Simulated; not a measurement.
# Cu2Si2C2, PBE: a self-consistent calculation at fixed positions

Program: an electronic-structure code (development build), plane waves with its own PAW datasets. The cell is a known structure type with other elements put in, at an estimated volume. It was generated, and needn't be a real material.

## Input

Lengths are in Å, energies in eV and positions fractional. Keys for the starting density, mixing and convergence are left out.

```yaml
crystal:
  lattice:
    - [3.505818, 0.0, 0.0]
    - [-1.752909, 3.036131, 0.0]
    - [0.0, 0.0, 6.424401]
  atoms:
    - { symbol: Cu, position: [0.3333, 0.6667, 0.25] }
    - { symbol: Cu, position: [0.6666, 0.3333, 0.75] }
    - { symbol: Si, position: [0.3333, 0.6667, 0.75] }
    - { symbol: Si, position: [0.6666, 0.3333, 0.25] }
    - { symbol: C, position: [0.0, 0.0, 0.0] }
    - { symbol: C, position: [0.0, 0.0, 0.5] }
kpoints:
  mp_grid: { grid: [6, 6, 3], shift: [0.0, 0.0, 0.5] }
magnetization:
  spin_polarized: false
scf:
  occupations: { method: gaussian, width: 0.2032 }
  lower_state_search: "off"
hamiltonian:
  pseudopotentials: { kind: paw }
  xc: pbe
basis:
  ecutwfc: 420
```

## Result

- Free energy: -15011.0034 eV per cell, -2501.8339 eV per atom (its zero depends on the PAW datasets)
- Energy extrapolated to zero smearing: -15010.9599 eV per cell
- Valence electrons: 54
- k-points at the start of the run: 26
- Spin: not polarised

Electrons near each atom are the smooth valence density's integral over a sphere (radii in Å: Cu 1.40, Si 1.40, C 1.06). The spheres may overlap, only waves up to 11 Å⁻¹ are summed, and the values aren't ionic charges.

| Atom | Electrons |
|---|---|
| Cu 1 | 19.43 |
| Cu 2 | 19.43 |
| Si 3 | 4.22 |
| Si 4 | 4.22 |
| C 5 | 3.25 |
| C 6 | 3.25 |

Long-wave Fourier components of the smooth valence density, as its integral over the cell times exp(-iG·r), in electrons:

| h k l | d, Å | Re | Im |
|---|---|---|---|
| 0 0 2 | 3.212 | -27.7 | 0.00 |
| 0 1 0 | 3.036 | -11.1 | 0.00 |
| 1 0 0 | 3.036 | -11.1 | 0.00 |
| 1 -1 0 | 3.036 | -11.1 | 0.00 |
| 0 1 1 | 2.745 | 22.8 | 0.00 |
| 0 1 -1 | 2.745 | -22.8 | 0.00 |
| 1 0 1 | 2.745 | -22.8 | -0.01 |
| 1 0 -1 | 2.745 | 22.8 | 0.01 |
| 1 -1 1 | 2.745 | 22.8 | 0.01 |
| 1 -1 -1 | 2.745 | -22.8 | -0.01 |
| 0 1 2 | 2.207 | 15.2 | 0.00 |
| 0 1 -2 | 2.207 | 15.2 | 0.00 |
| 1 0 2 | 2.207 | 15.2 | 0.00 |
| 1 0 -2 | 2.207 | 15.2 | 0.00 |

This state isn't known to be the ground state.
